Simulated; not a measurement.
# SO, revPBE0: a self-consistent calculation at fixed positions

Program: an electronic-structure code (development build), plane waves with its own PAW datasets. The system is an isolated atom, molecule or cluster in a periodic box.

## Input

Lengths are in Å, energies in eV and positions fractional. Keys for the starting density, mixing and convergence are left out.

```yaml
crystal:
  lattice:
    - [11.508155, 0.0, 0.0]
    - [0.0, 11.508155, 0.0]
    - [0.0, 0.0, 11.508155]
  atoms:
    - { symbol: S, position: [0.5, 0.5, 0.4350831], spin: 1.0 }
    - { symbol: O, position: [0.5, 0.5, 0.5649169], spin: 1.0 }
kpoints:
  mp_grid: { grid: [1, 1, 1], shift: [0, 0, 0] }
magnetization:
  spin_polarized: true
scf:
  occupations: { method: fermi_dirac }
hamiltonian:
  pseudopotentials: { kind: paw }
  xc: revpbe0
basis:
  ecutwfc: 420
```

## Result

- Free energy: -1470.5548 eV per cell, -735.2774 eV per atom (its zero depends on the PAW datasets)
- Valence electrons: 12
- k-points at the start of the run: 1
- Spin: collinear
- Total spin moment of the cell: about 2.0 μB

Electrons near each atom are the smooth valence density's integral over a sphere (radii in Å: S 1.32, O 0.95). The spheres may overlap, only waves up to 11 Å⁻¹ are summed, and the values aren't ionic charges. The spin moments are the program's own, from other spheres that don't overlap.

| Atom | Electrons | Spin moment, μB |
|---|---|---|
| S 1 | 6.01 | 0.25 |
| O 2 | 5.73 | 0.54 |

Long-wave Fourier components of the smooth valence density, as its integral over the cell times exp(-iG·r), in electrons:

| h k l | d, Å | Re | Im |
|---|---|---|---|
| 0 0 1 | 11.508 | -10.6 | 0.23 |
| 0 1 0 | 11.508 | -11.5 | 0.00 |
| 1 0 0 | 11.508 | -11.5 | 0.00 |
| 0 1 1 | 8.137 | 10.1 | -0.30 |
| 0 1 -1 | 8.137 | 10.1 | 0.30 |
| 1 0 1 | 8.137 | 10.1 | -0.30 |
| 1 0 -1 | 8.137 | 10.1 | 0.30 |
| 1 1 0 | 8.137 | 11.0 | 0.00 |
| 1 -1 0 | 8.137 | 11.0 | 0.00 |
| 1 1 1 | 6.644 | -9.72 | 0.37 |
| 1 1 -1 | 6.644 | -9.72 | -0.37 |
| 1 -1 1 | 6.644 | -9.72 | 0.37 |
| 1 -1 -1 | 6.644 | -9.72 | -0.37 |
| 0 0 2 | 5.754 | 6.93 | -0.73 |

This state isn't known to be the ground state.
